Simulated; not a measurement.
# F6NaBiCs2, a composed functional: a self-consistent calculation at fixed positions

Program: an electronic-structure code (development build), plane waves with its own PAW datasets. The cell is strained, with displaced atoms. It was generated, and needn't be a real material.

## Input

Lengths are in Å, energies in eV and positions fractional. Keys for the starting density, mixing and convergence are left out.

```yaml
crystal:
  lattice:
    - [0.037533, 4.462415, 4.61989]
    - [4.816595, -0.078052, 4.735474]
    - [4.844047, 4.605451, -0.105503]
  atoms:
    - { symbol: F, position: [0.75587, 0.226305, 0.264164] }
    - { symbol: F, position: [0.195325, 0.721157, 0.269064] }
    - { symbol: F, position: [0.265995, 0.757457, 0.740188] }
    - { symbol: F, position: [0.78485, 0.229977, 0.755449] }
    - { symbol: F, position: [0.231851, 0.214382, 0.759451] }
    - { symbol: F, position: [0.756831, 0.780165, 0.251347] }
    - { symbol: Na, position: [0.498259, 0.528338, 0.467295] }
    - { symbol: Bi, position: [0.004684, 0.970322, 0.023893] }
    - { symbol: Cs, position: [0.237779, 0.268248, 0.254674] }
    - { symbol: Cs, position: [0.747605, 0.75577, 0.739497] }
kpoints:
  mp_grid: { grid: [2, 2, 2], shift: [0, 0, 0] }
magnetization:
  spin_polarized: false
scf:
  occupations: { method: fermi_dirac }
hamiltonian:
  pseudopotentials: { kind: paw }
  xc: { exchange: pbe, correlation: pbe, exx: { coeff: 0.218 } }
basis:
  ecutwfc: 420
```

## Result

The hybrid ran on the mesh above. Its free energy and density were then corrected to a 4×4×3 mesh, by adding the change that a PBE run showed between the two meshes.

- Free energy: -30090.5668 eV per cell, -3009.0567 eV per atom (its zero depends on the PAW datasets)
- Valence electrons: 84
- k-points at the start of the run: 8
- Spin: not polarised

Electrons near each atom are the smooth valence density's integral over a sphere (radii in Å: F 0.96, Na 1.40, Bi 1.40, Cs 1.40). The spheres may overlap, only waves up to 11 Å⁻¹ are summed, and the values aren't ionic charges.

| Atom | Electrons |
|---|---|
| F 1 | 6.70 |
| F 2 | 6.79 |
| F 3 | 6.70 |
| F 4 | 6.72 |
| F 5 | 6.72 |
| F 6 | 6.77 |
| Na 7 | 8.21 |
| Bi 8 | 12.77 |
| Cs 9 | 6.69 |
| Cs 10 | 6.69 |

Long-wave Fourier components of the smooth valence density, as its integral over the cell times exp(-iG·r), in electrons:

| h k l | d, Å | Re | Im |
|---|---|---|---|
| 0 0 1 | 5.538 | 1.99 | -3.13 |
| 0 1 0 | 5.494 | 6.92 | 3.48 |
| 1 1 1 | 5.369 | 12.0 | 0.33 |
| 1 0 0 | 5.312 | 8.35 | -0.11 |
| 0 1 1 | 4.811 | 20.3 | 1.55 |
| 1 1 0 | 4.726 | 19.9 | 2.51 |
| 1 0 1 | 4.569 | 20.5 | -1.82 |
| 1 2 1 | 3.376 | 11.4 | 2.70 |
| 1 0 -1 | 3.367 | 10.5 | 1.27 |
| 0 1 -1 | 3.366 | 10.7 | -2.98 |
| 1 1 2 | 3.336 | 10.8 | 0.15 |
| 1 -1 0 | 3.290 | 10.9 | 2.97 |
| 2 1 1 | 3.210 | 13.0 | -3.34 |
| 0 1 2 | 2.905 | 0.15 | -2.28 |

This state isn't known to be the ground state.
